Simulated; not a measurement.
# H4O4Pb4Br4, r2SCAN: a self-consistent calculation at fixed positions

Program: an electronic-structure code (development build), plane waves with its own PAW datasets. The cell is a known structure type with other elements put in, at an estimated volume, with no exact symmetry. It was generated, and needn't be a real material.

## Input

Lengths are in Å, energies in eV and positions fractional. Keys for the starting density, mixing and convergence are left out.

```yaml
crystal:
  lattice:
    - [7.28321745, -0.0347389, -0.10799972]
    - [-0.01921579, 3.97627444, -0.01812883]
    - [-0.14643923, -0.04444011, 9.88788486]
  atoms:
    - { symbol: H, position: [0.300963, 0.250495, 0.382678] }
    - { symbol: H, position: [0.204993, 0.743355, 0.882908] }
    - { symbol: H, position: [0.796391, 0.250806, 0.114765] }
    - { symbol: H, position: [0.704187, 0.745492, 0.618293] }
    - { symbol: O, position: [0.377367, 0.252654, 0.458352] }
    - { symbol: O, position: [0.121024, 0.748595, 0.963473] }
    - { symbol: O, position: [0.878253, 0.256787, 0.037303] }
    - { symbol: O, position: [0.622286, 0.75337, 0.534089] }
    - { symbol: Pb, position: [0.190801, 0.248234, 0.08445] }
    - { symbol: Pb, position: [0.310071, 0.752984, 0.58519] }
    - { symbol: Pb, position: [0.692474, 0.256832, 0.412184] }
    - { symbol: Pb, position: [0.811416, 0.738396, 0.917304] }
    - { symbol: Br, position: [0.055771, 0.753795, 0.323879] }
    - { symbol: Br, position: [0.44711, 0.258287, 0.824308] }
    - { symbol: Br, position: [0.553357, 0.757181, 0.17896] }
    - { symbol: Br, position: [0.946579, 0.247887, 0.679804] }
kpoints:
  mp_grid: { grid: [3, 5, 2], shift: [0.0, 0.5, 0.0] }
magnetization:
  spin_polarized: false
scf:
  occupations: { method: methfessel_paxton, width: 0.0299 }
  lower_state_search: "off"
hamiltonian:
  pseudopotentials: { kind: paw }
  xc: r2scan
basis:
  ecutwfc: 500
```

## Result

- Free energy: -61200.8653 eV per cell, -3825.0541 eV per atom (its zero depends on the PAW datasets)
- Energy extrapolated to zero smearing: -61200.8653 eV per cell
- Valence electrons: 112
- k-points at the start of the run: 16
- Spin: not polarised

Electrons near each atom are the smooth valence density's integral over a sphere (radii in Å: H 0.66, O 0.95, Pb 1.40, Br 1.40). The spheres may overlap, only waves up to 11 Å⁻¹ are summed, and the values aren't ionic charges.

| Atom | Electrons |
|---|---|
| H 1 | 1.19 |
| H 2 | 0.92 |
| H 3 | 1.00 |
| H 4 | 0.95 |
| O 5 | 5.92 |
| O 6 | 5.84 |
| O 7 | 5.87 |
| O 8 | 5.83 |
| Pb 9 | 11.88 |
| Pb 10 | 11.85 |
| Pb 11 | 11.86 |
| Pb 12 | 11.89 |
| Br 13 | 6.11 |
| Br 14 | 6.11 |
| Br 15 | 6.11 |
| Br 16 | 6.11 |

Long-wave Fourier components of the smooth valence density, as its integral over the cell times exp(-iG·r), in electrons:

| h k l | d, Å | Re | Im |
|---|---|---|---|
| 0 0 1 | 9.884 | 0.30 | -0.58 |
| 1 0 0 | 7.281 | 0.19 | -0.04 |
| 1 0 -1 | 5.947 | 21.2 | -0.23 |
| 1 0 1 | 5.781 | 21.5 | 0.39 |
| 0 0 2 | 4.942 | 27.6 | 0.76 |
| 1 0 -2 | 4.147 | 18.2 | 0.24 |
| 1 0 2 | 4.034 | -17.2 | -0.23 |
| 0 1 0 | 3.976 | -0.96 | -0.03 |
| 0 1 -1 | 3.701 | 9.58 | 0.16 |
| 0 1 1 | 3.677 | -10.9 | -0.64 |
| 2 0 0 | 3.640 | -15.1 | 0.35 |
| 1 -1 0 | 3.504 | -0.25 | -1.00 |
| 1 1 0 | 3.475 | -0.11 | -1.03 |
| 2 0 -1 | 3.449 | 14.6 | -0.28 |

This state isn't known to be the ground state.
